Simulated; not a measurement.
# FBe, r2SCAN: a self-consistent calculation at fixed positions

Program: an electronic-structure code (development build), plane waves with its own PAW datasets. The cell is a known structure type with other elements put in, at an estimated volume. It was generated, and needn't be a real material.

## Input

Lengths are in Å, energies in eV and positions fractional. Keys for the starting density, mixing and convergence are left out.

```yaml
crystal:
  lattice:
    - [0.0, 2.005576, 2.005576]
    - [2.005576, 0.0, 2.005576]
    - [2.005576, 2.005576, 0.0]
  atoms:
    - { symbol: F, position: [0.0, 0.0, 0.0] }
    - { symbol: Be, position: [0.5, 0.5, 0.5] }
kpoints:
  mp_grid: { grid: [8, 8, 8], shift: [0.0, 0.0, 0.0] }
magnetization:
  spin_polarized: false
scf:
  occupations: { method: methfessel_paxton, width: 0.0294 }
  lower_state_search: "off"
hamiltonian:
  pseudopotentials: { kind: paw }
  xc: r2scan
basis:
  ecutwfc: 500
```

## Result

- Free energy: -900.9010 eV per cell, -450.4505 eV per atom (its zero depends on the PAW datasets)
- Energy extrapolated to zero smearing: -900.9008 eV per cell
- Valence electrons: 9
- k-points at the start of the run: 29
- Spin: not polarised

Electrons near each atom are the smooth valence density's integral over a sphere (radii in Å: F 0.96, Be 1.31). The spheres may overlap, only waves up to 11 Å⁻¹ are summed, and the values aren't ionic charges.

| Atom | Electrons |
|---|---|
| F 1 | 6.77 |
| Be 2 | 1.93 |

Long-wave Fourier components of the smooth valence density, as its integral over the cell times exp(-iG·r), in electrons:

| h k l | d, Å | Re | Im |
|---|---|---|---|
| 0 0 1 | 2.316 | 4.43 | 0.00 |
| 0 1 0 | 2.316 | 4.43 | 0.00 |
| 1 0 0 | 2.316 | 4.43 | 0.00 |
| 1 1 1 | 2.316 | 4.43 | 0.00 |
| 0 1 1 | 2.006 | 3.96 | 0.00 |
| 1 0 1 | 2.006 | 3.96 | 0.00 |
| 1 1 0 | 2.006 | 3.96 | 0.00 |
| 0 1 -1 | 1.418 | 2.36 | 0.00 |
| 1 0 -1 | 1.418 | 2.36 | 0.00 |
| 1 1 2 | 1.418 | 2.36 | 0.00 |
| 1 2 1 | 1.418 | 2.36 | 0.00 |
| 1 -1 0 | 1.418 | 2.36 | 0.00 |
| 2 1 1 | 1.418 | 2.36 | 0.00 |
| 0 1 2 | 1.209 | 1.74 | 0.00 |

This state isn't known to be the ground state.
